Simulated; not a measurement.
# RbF3V, PBE: a self-consistent calculation at fixed positions

Program: an electronic-structure code (development build), plane waves with its own PAW datasets. The cell is strained, with displaced atoms. It was generated, and needn't be a real material.

## Input

Lengths are in Å, energies in eV and positions fractional. Keys for the starting density, mixing and convergence are left out.

```yaml
crystal:
  lattice:
    - [4.110292, 0.022098, -0.086794]
    - [0.022098, 4.05597, 0.007136]
    - [-0.086794, 0.007136, 4.148718]
  atoms:
    - { symbol: Rb, position: [0.982834, 0.948596, 0.954759] }
    - { symbol: F, position: [0.507621, 0.470815, 0.01547] }
    - { symbol: F, position: [0.952017, 0.525295, 0.498728] }
    - { symbol: F, position: [0.528597, 0.023769, 0.477204] }
    - { symbol: V, position: [0.495379, 0.545868, 0.466542] }
kpoints:
  mp_grid: { grid: [5, 5, 4], shift: [0.5, 0.0, 0.5] }
magnetization:
  spin_polarized: false
scf:
  occupations: { method: methfessel_paxton, width: 0.0633 }
  lower_state_search: "off"
hamiltonian:
  pseudopotentials: { kind: paw }
  xc: pbe
basis:
  ecutwfc: 420
```

## Result

- Free energy: -8607.1938 eV per cell, -1721.4388 eV per atom (its zero depends on the PAW datasets)
- Energy extrapolated to zero smearing: -8607.1922 eV per cell
- Valence electrons: 43
- k-points at the start of the run: 50
- Spin: not polarised

Electrons near each atom are the smooth valence density's integral over a sphere (radii in Å: Rb 1.40, F 0.96, V 1.40). The spheres may overlap, only waves up to 11 Å⁻¹ are summed, and the values aren't ionic charges.

| Atom | Electrons |
|---|---|
| Rb 1 | 7.53 |
| F 2 | 6.74 |
| F 3 | 6.76 |
| F 4 | 6.75 |
| V 5 | 12.75 |

Long-wave Fourier components of the smooth valence density, as its integral over the cell times exp(-iG·r), in electrons:

| h k l | d, Å | Re | Im |
|---|---|---|---|
| 0 0 1 | 4.146 | -10.4 | -2.01 |
| 1 0 0 | 4.107 | -10.6 | 3.58 |
| 0 1 0 | 4.056 | -10.2 | 3.56 |
| 1 0 -1 | 2.981 | 6.77 | -5.85 |
| 0 1 1 | 2.905 | 6.04 | 0.39 |
| 1 1 0 | 2.902 | 6.46 | 1.26 |
| 0 1 -1 | 2.894 | 6.11 | -4.61 |
| 1 -1 0 | 2.870 | 6.62 | -1.76 |
| 1 0 1 | 2.858 | 6.44 | 2.37 |
| 1 1 -1 | 2.408 | 10.2 | 3.25 |
| 1 -1 -1 | 2.396 | 9.15 | -1.51 |
| 1 1 1 | 2.348 | 9.02 | 2.18 |
| 1 -1 1 | 2.325 | 9.91 | -2.16 |
| 0 0 2 | 2.073 | 19.4 | 3.97 |

This state isn't known to be the ground state.
